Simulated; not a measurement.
# KLaO2, HSE06: a self-consistent calculation at fixed positions

Program: an electronic-structure code (development build), plane waves with its own PAW datasets. The cell is strained, with displaced atoms. It was generated, and needn't be a real material.

## Input

Lengths are in Å, energies in eV and positions fractional. Keys for the starting density, mixing and convergence are left out.

```yaml
crystal:
  lattice:
    - [3.654245, 0.003076, -0.001866]
    - [-1.824459, 3.175124, -0.003062]
    - [-1.82938, 1.049574, 6.181557]
  atoms:
    - { symbol: K, position: [0.005389, 0.089156, 0.001142] }
    - { symbol: La, position: [0.506146, 0.525464, 0.474039] }
    - { symbol: O, position: [0.21338, 0.713133, 0.686809] }
    - { symbol: O, position: [0.839378, 0.260652, 0.286356] }
kpoints:
  mp_grid: { grid: [4, 4, 2], shift: [0, 0, 0] }
magnetization:
  spin_polarized: false
scf:
  occupations: { method: fermi_dirac }
hamiltonian:
  pseudopotentials: { kind: paw }
  xc: hse06
basis:
  ecutwfc: 420
```

## Result

The hybrid ran on the mesh above. Its free energy and density were then corrected to a 6×6×3 mesh, by adding the change that a PBE run showed between the two meshes.

- Free energy: -8932.8428 eV per cell, -2233.2107 eV per atom (its zero depends on the PAW datasets)
- Valence electrons: 32
- k-points at the start of the run: 20
- Spin: not polarised

Electrons near each atom are the smooth valence density's integral over a sphere (radii in Å: K 1.40, La 1.40, O 0.95). The spheres may overlap, only waves up to 11 Å⁻¹ are summed, and the values aren't ionic charges.

| Atom | Electrons |
|---|---|
| K 1 | 7.93 |
| La 2 | 8.32 |
| O 3 | 5.67 |
| O 4 | 5.73 |

Long-wave Fourier components of the smooth valence density, as the integral over the cell of the density times exp(-iG·r), in electrons:

| h k l | d, Å | Re | Im |
|---|---|---|---|
| 0 0 1 | 6.182 | -4.22 | -1.66 |
| 0 1 0 | 3.132 | -1.24 | -2.22 |
| 1 0 0 | 3.123 | 4.61 | -0.61 |
| 1 -1 -1 | 3.120 | 0.83 | 2.63 |
| 0 0 2 | 3.091 | 1.69 | 0.03 |
| 0 1 1 | 3.003 | 0.16 | -4.09 |
| 1 0 -1 | 3.002 | 0.09 | 1.34 |
| 1 -1 0 | 2.996 | -0.30 | 5.24 |
| 0 1 -1 | 2.624 | 15.1 | -3.36 |
| 1 0 1 | 2.614 | 13.9 | -0.32 |
| 1 -1 -2 | 2.614 | 14.0 | -1.55 |
| 1 0 -2 | 2.412 | 3.20 | 0.28 |
| 0 1 2 | 2.410 | 5.94 | -1.26 |
| 1 -1 1 | 2.408 | 4.97 | 0.58 |

This state isn't known to be the ground state.
